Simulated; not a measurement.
# Cl4Cd2, a composed functional: a self-consistent calculation at fixed positions

Program: an electronic-structure code (development build), plane waves with its own PAW datasets. The cell is a known structure type with other elements put in, then strained and with its atoms displaced. It was generated, and needn't be a real material.

## Input

Lengths are in Å, energies in eV and positions fractional. Keys for the starting density, mixing and convergence are left out.

```yaml
crystal:
  lattice:
    - [-0.068317, 0.038436, 5.811896]
    - [5.800251, 0.019762, -0.068637]
    - [2.952746, 5.519378, -2.904192]
  atoms:
    - { symbol: Cl, position: [0.106723, 0.093768, 0.224517] }
    - { symbol: Cl, position: [0.884988, 0.905982, 0.76982] }
    - { symbol: Cl, position: [0.378917, 0.331484, 0.769132] }
    - { symbol: Cl, position: [0.627536, 0.665338, 0.240249] }
    - { symbol: Cd, position: [0.242491, 0.992221, 0.998216] }
    - { symbol: Cd, position: [0.767846, 0.989764, 0.011515] }
kpoints:
  mp_grid: { grid: [2, 2, 2], shift: [0, 0, 0] }
magnetization:
  spin_polarized: false
scf:
  occupations: { method: fermi_dirac }
hamiltonian:
  pseudopotentials: { kind: paw }
  xc:
    exchange: pbe
    correlation: pbe
    exx: { coeff: 0.159, omega: 0.208 }
basis:
  ecutwfc: 420
```

## Result

The hybrid ran on the mesh above. Its free energy and density were then corrected to a 4×4×3 mesh, by adding the change that a PBE run showed between the two meshes.

- Free energy: -20837.1895 eV per cell, -3472.8649 eV per atom (its zero depends on the PAW datasets)
- Valence electrons: 68
- k-points at the start of the run: 8
- Spin: not polarised

Electrons near each atom are the smooth valence density's integral over a sphere (radii in Å: Cl 1.28, Cd 1.40). The spheres may overlap, only waves up to 11 Å⁻¹ are summed, and the values aren't ionic charges.

| Atom | Electrons |
|---|---|
| Cl 1 | 6.47 |
| Cl 2 | 6.43 |
| Cl 3 | 6.33 |
| Cl 4 | 6.36 |
| Cd 5 | 19.21 |
| Cd 6 | 19.29 |

Long-wave Fourier components of the smooth valence density, as its integral over the cell times exp(-iG·r), in electrons:

| h k l | d, Å | Re | Im |
|---|---|---|---|
| 0 0 1 | 5.528 | 37.4 | -1.04 |
| 1 0 0 | 5.172 | 3.33 | 0.29 |
| 0 1 1 | 5.150 | 38.3 | 0.60 |
| 0 1 0 | 5.121 | 37.6 | 1.86 |
| 1 0 -1 | 5.115 | 1.02 | -0.01 |
| 1 -1 -1 | 4.154 | 2.15 | -0.07 |
| 1 1 0 | 4.057 | 2.49 | 0.16 |
| 1 -1 0 | 3.328 | 18.3 | -0.27 |
| 1 -1 -2 | 3.314 | -15.3 | -0.15 |
| 1 1 1 | 3.293 | -11.8 | -0.04 |
| 1 1 -1 | 3.249 | 16.0 | 0.27 |
| 1 0 1 | 3.131 | 4.20 | -0.60 |
| 0 1 2 | 3.120 | 25.1 | -0.62 |
| 0 1 -1 | 3.101 | 25.5 | 2.05 |

This state isn't known to be the ground state.
